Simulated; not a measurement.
# Se6Tl6B2, PBE: a self-consistent calculation at fixed positions

Program: an electronic-structure code (development build), plane waves with its own PAW datasets. The cell is a slab in vacuum. It was generated, and needn't be a real material.

## Input

Lengths are in Å, energies in eV and positions fractional. Keys for the starting density, mixing and convergence are left out.

```yaml
crystal:
  lattice:
    - [10.151689, 0.0, 0.0]
    - [-0.136328, -5.564792, 0.0]
    - [0.0, 0.0, 22.60630908]
  atoms:
    - { symbol: Se, position: [0.244298, 0.601108, 0.51534646] }
    - { symbol: Se, position: [0.748288, 0.172979, 0.54704596] }
    - { symbol: Se, position: [0.075575, 0.171751, 0.4288865] }
    - { symbol: Se, position: [0.565337, 0.55418, 0.6276816] }
    - { symbol: Se, position: [0.913293, 0.55869, 0.62906931] }
    - { symbol: Se, position: [0.411944, 0.196576, 0.42432367] }
    - { symbol: Tl, position: [0.561025, 0.640801, 0.47498979] }
    - { symbol: Tl, position: [0.056658, 0.104671, 0.57565853] }
    - { symbol: Tl, position: [0.423651, 0.11471, 0.58484973] }
    - { symbol: Tl, position: [0.936393, 0.646579, 0.47789709] }
    - { symbol: Tl, position: [0.259155, 0.797108, 0.37093069] }
    - { symbol: Tl, position: [0.748975, 0.183369, 0.37686262] }
    - { symbol: B, position: [0.235731, 0.297178, 0.45207368] }
    - { symbol: B, position: [0.737139, 0.43604, 0.59622728] }
kpoints:
  mp_grid: { grid: [2, 3, 1], shift: [0.0, 0.0, 0.0] }
magnetization:
  spin_polarized: false
scf:
  occupations: { method: fermi_dirac }
hamiltonian:
  pseudopotentials: { kind: paw }
  xc: pbe
basis:
  ecutwfc: 420
efield:
  axis: 3
  dipole_correction: true
```

## Result

- Free energy: -101792.7885 eV per cell, -7270.9135 eV per atom (its zero depends on the PAW datasets)
- Energy extrapolated to zero smearing: -101792.7246 eV per cell
- Valence electrons: 180
- k-points at the start of the run: 4
- Spin: not polarised

Electrons near each atom are the smooth valence density's integral over a sphere (radii in Å: Se 1.40, Tl 1.40, B 1.15). The spheres may overlap, only waves up to 11 Å⁻¹ are summed, and the values aren't ionic charges.

| Atom | Electrons |
|---|---|
| Se 1 | 14.88 |
| Se 2 | 15.18 |
| Se 3 | 15.24 |
| Se 4 | 15.01 |
| Se 5 | 14.96 |
| Se 6 | 15.10 |
| Tl 7 | 11.14 |
| Tl 8 | 11.15 |
| Tl 9 | 11.14 |
| Tl 10 | 11.14 |
| Tl 11 | 11.15 |
| Tl 12 | 11.08 |
| B 13 | 2.94 |
| B 14 | 3.01 |

Long-wave Fourier components of the smooth valence density, as the integral over the cell of the density times exp(-iG·r), in electrons:

| h k l | d, Å | Re | Im |
|---|---|---|---|
| 0 0 1 | 22.606 | -152 | 6.25 |
| 0 0 2 | 11.303 | 85.2 | -8.03 |
| 1 0 0 | 10.149 | -0.18 | -1.59 |
| 1 0 1 | 9.258 | -17.3 | 3.64 |
| 1 0 -1 | 9.258 | 16.0 | 4.03 |
| 1 0 2 | 7.551 | 27.2 | -8.31 |
| 1 0 -2 | 7.551 | -21.9 | -8.84 |
| 0 0 3 | 7.535 | -13.5 | 3.78 |
| 1 0 3 | 6.050 | -25.4 | 11.3 |
| 1 0 -3 | 6.050 | 16.2 | 11.4 |
| 0 0 4 | 5.652 | -30.8 | 4.07 |
| 0 1 0 | 5.565 | -12.5 | -19.5 |
| 0 1 1 | 5.404 | 2.72 | -1.77 |
| 0 1 -1 | 5.404 | 15.7 | 37.6 |

This state isn't known to be the ground state.
